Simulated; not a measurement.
# Ge4N4O2, Hartree-Fock: a self-consistent calculation at fixed positions

Program: an electronic-structure code (development build), plane waves with its own PAW datasets. The cell is strained, with displaced atoms. It was generated, and needn't be a real material.

## Input

Lengths are in Å, energies in eV and positions fractional. Keys for the starting density, mixing and convergence are left out.

```yaml
crystal:
  lattice:
    - [4.556327, 2.86564, -0.035116]
    - [4.552364, -2.85921, -0.019043]
    - [0.029673, 0.014291, -4.953186]
  atoms:
    - { symbol: Ge, position: [0.318629, 0.018291, 0.627513] }
    - { symbol: Ge, position: [0.682339, 8.6e-05, 0.146037] }
    - { symbol: Ge, position: [0.96794, 0.691236, 0.63165] }
    - { symbol: Ge, position: [0.009422, 0.304355, 0.131789] }
    - { symbol: "N", position: [0.340596, 0.040746, 0.291908] }
    - { symbol: "N", position: [0.644974, 0.949753, 0.789017] }
    - { symbol: "N", position: [0.956422, 0.652162, 0.295767] }
    - { symbol: "N", position: [0.040279, 0.343846, 0.771889] }
    - { symbol: O, position: [0.271367, 0.722053, 0.755742] }
    - { symbol: O, position: [0.728299, 0.25257, 0.252279] }
kpoints:
  mp_grid: { grid: [2, 2, 2], shift: [0, 0, 0] }
magnetization:
  spin_polarized: false
scf:
  occupations: { method: fermi_dirac }
hamiltonian:
  pseudopotentials: { kind: paw }
  xc: hf
basis:
  ecutwfc: 420
```

## Result

The hybrid ran on the mesh above. Its free energy and density were then corrected to a 4×4×4 mesh, by adding the change that a PBE run showed between the two meshes.

- Free energy: -19653.5227 eV per cell, -1965.3523 eV per atom (its zero depends on the PAW datasets)
- Valence electrons: 88
- k-points at the start of the run: 8
- Spin: not polarised

Electrons near each atom are the smooth valence density's integral over a sphere (radii in Å: Ge 1.40, N 1.02, O 0.95). The spheres may overlap, only waves up to 11 Å⁻¹ are summed, and the values aren't ionic charges.

| Atom | Electrons |
|---|---|
| Ge 1 | 14.66 |
| Ge 2 | 14.88 |
| Ge 3 | 14.58 |
| Ge 4 | 14.16 |
| N 5 | 5.35 |
| N 6 | 5.28 |
| N 7 | 5.27 |
| N 8 | 5.24 |
| O 9 | 5.84 |
| O 10 | 6.09 |

Long-wave Fourier components of the smooth valence density, as the integral over the cell of the density times exp(-iG·r), in electrons:

| h k l | d, Å | Re | Im |
|---|---|---|---|
| 0 0 1 | 4.953 | -1.68 | -0.64 |
| 1 0 0 | 4.850 | 15.1 | 1.42 |
| 0 1 0 | 4.844 | 17.2 | -1.22 |
| 1 1 0 | 4.554 | -23.8 | -0.04 |
| 1 0 1 | 3.485 | 17.4 | 11.1 |
| 0 1 1 | 3.466 | -19.0 | -14.4 |
| 0 1 -1 | 3.460 | 18.2 | -10.7 |
| 1 0 -1 | 3.446 | -17.5 | 11.1 |
| 1 1 1 | 3.373 | 3.70 | -2.12 |
| 1 1 -1 | 3.333 | 1.60 | 1.56 |
| 1 -1 0 | 2.862 | -24.1 | 0.06 |
| 2 1 0 | 2.684 | -28.9 | -1.24 |
| 1 2 0 | 2.681 | -28.2 | -0.85 |
| 1 -1 1 | 2.484 | 10.5 | 26.1 |

This state isn't known to be the ground state.
